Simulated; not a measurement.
# K2Al2Ge2, HSE06: a self-consistent calculation at fixed positions

Program: an electronic-structure code (development build), plane waves with its own PAW datasets. The cell is a known structure type with other elements put in, at an estimated volume. It was generated, and needn't be a real material.

## Input

Lengths are in Å, energies in eV and positions fractional. Keys for the starting density, mixing and convergence are left out.

```yaml
crystal:
  lattice:
    - [4.467931, 0.0, 0.0]
    - [0.0, 4.467931, 0.0]
    - [0.0, 0.0, 6.772671]
  atoms:
    - { symbol: K, position: [0.0, 0.0, 0.0] }
    - { symbol: K, position: [0.5, 0.5, 0.0] }
    - { symbol: Al, position: [0.5, 0.0, 0.727] }
    - { symbol: Al, position: [0.0, 0.5, 0.273] }
    - { symbol: Ge, position: [0.5, 0.0, 0.28] }
    - { symbol: Ge, position: [0.0, 0.5, 0.72] }
kpoints:
  mp_grid: { grid: [2, 2, 2], shift: [0, 0, 0] }
magnetization:
  spin_polarized: false
scf:
  occupations: { method: cold, width: 0.1324 }
hamiltonian:
  pseudopotentials: { kind: paw }
  xc: hse06
basis:
  ecutwfc: 420
```

## Result

The hybrid ran on the mesh above. Its free energy and density were then corrected to a 4×4×3 mesh, by adding the change that a PBE run showed between the two meshes.

- Free energy: -12737.8127 eV per cell, -2122.9688 eV per atom (its zero depends on the PAW datasets)
- Valence electrons: 52
- k-points at the start of the run: 6
- Spin: not polarised

Electrons near each atom are the smooth valence density's integral over a sphere (radii in Å: K 1.40, Al 1.40, Ge 1.40). The spheres may overlap, only waves up to 11 Å⁻¹ are summed, and the values aren't ionic charges.

| Atom | Electrons |
|---|---|
| K 1 | 8.20 |
| K 2 | 8.20 |
| Al 3 | 1.81 |
| Al 4 | 1.81 |
| Ge 5 | 12.69 |
| Ge 6 | 12.69 |

Long-wave Fourier components of the smooth valence density, as its integral over the cell times exp(-iG·r), in electrons:

| h k l | d, Å | Re | Im |
|---|---|---|---|
| 0 0 1 | 6.773 | 10.1 | 0.00 |
| 0 1 1 | 3.729 | 0.00 | -19.3 |
| 0 1 -1 | 3.729 | 0.00 | 19.3 |
| 1 0 1 | 3.729 | 0.00 | 19.3 |
| 1 0 -1 | 3.729 | 0.00 | -19.3 |
| 0 0 2 | 3.386 | -9.25 | 0.00 |
| 1 1 0 | 3.159 | -10.5 | 0.00 |
| 1 -1 0 | 3.159 | -10.5 | 0.00 |
| 1 1 1 | 2.863 | 13.0 | 0.00 |
| 1 1 -1 | 2.863 | 13.0 | 0.00 |
| 1 -1 1 | 2.863 | 13.0 | 0.00 |
| 1 -1 -1 | 2.863 | 13.0 | 0.00 |
| 0 1 2 | 2.699 | 0.00 | 6.50 |
| 0 1 -2 | 2.699 | 0.00 | -6.50 |

This state isn't known to be the ground state.
